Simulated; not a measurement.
# BNdPd3, PBE: a self-consistent calculation at fixed positions

Program: an electronic-structure code (development build), plane waves with its own PAW datasets. The cell is a crystal's, with a point defect. It was generated, and needn't be a real material.

## Input

Lengths are in Å, energies in eV and positions fractional. Keys for the starting density, mixing and convergence are left out.

```yaml
crystal:
  lattice:
    - [4.376776, -0.018328, -0.076701]
    - [-0.018328, 4.106859, -0.125974]
    - [-0.076701, -0.125974, 4.080218]
  atoms:
    - { symbol: B, position: [0.500627, 0.497008, 0.490803] }
    - { symbol: Nd, position: [0.992214, 0.513206, 0.518135] }
    - { symbol: Pd, position: [0.498604, 0.006652, 0.472638] }
    - { symbol: Pd, position: [0.498096, 0.509755, 0.990614] }
    - { symbol: Pd, position: [0.995644, 0.999685, 0.996818] }
kpoints:
  mp_grid: { grid: [4, 5, 5], shift: [0.5, 0.0, 0.0] }
magnetization:
  spin_polarized: false
scf:
  occupations: { method: fermi_dirac }
  lower_state_search: "off"
hamiltonian:
  pseudopotentials: { kind: paw }
  xc: pbe
basis:
  ecutwfc: 420
```

## Result

- Free energy: -28404.2159 eV per cell, -5680.8432 eV per atom (its zero depends on the PAW datasets)
- Energy extrapolated to zero smearing: -28403.9513 eV per cell
- Valence electrons: 71
- k-points at the start of the run: 50
- Spin: not polarised

Electrons near each atom are the smooth valence density's integral over a sphere (radii in Å: B 1.15, Nd 1.40, Pd 1.40). The spheres may overlap, only waves up to 11 Å⁻¹ are summed, and the values aren't ionic charges.

| Atom | Electrons |
|---|---|
| B 1 | 3.72 |
| Nd 2 | 12.06 |
| Pd 3 | 17.63 |
| Pd 4 | 17.65 |
| Pd 5 | 17.30 |

Long-wave Fourier components of the smooth valence density, as its integral over the cell times exp(-iG·r), in electrons:

| h k l | d, Å | Re | Im |
|---|---|---|---|
| 1 0 0 | 4.374 | -7.17 | 0.58 |
| 0 1 0 | 4.101 | 3.09 | 1.02 |
| 0 0 1 | 4.072 | 3.30 | -0.38 |
| 1 0 -1 | 3.037 | 6.52 | -2.45 |
| 1 -1 0 | 3.007 | 6.59 | -0.36 |
| 0 1 -1 | 2.983 | -3.17 | 3.78 |
| 1 1 0 | 2.976 | 6.51 | 0.39 |
| 1 0 1 | 2.928 | 6.32 | 2.25 |
| 0 1 1 | 2.804 | -3.63 | -2.22 |
| 1 1 -1 | 2.487 | 32.9 | -2.50 |
| 1 -1 1 | 2.443 | 32.1 | 3.87 |
| 1 -1 -1 | 2.396 | 31.5 | 0.25 |
| 1 1 1 | 2.327 | 30.5 | 1.10 |
| 2 0 0 | 2.187 | 29.6 | 1.17 |

This state isn't known to be the ground state.
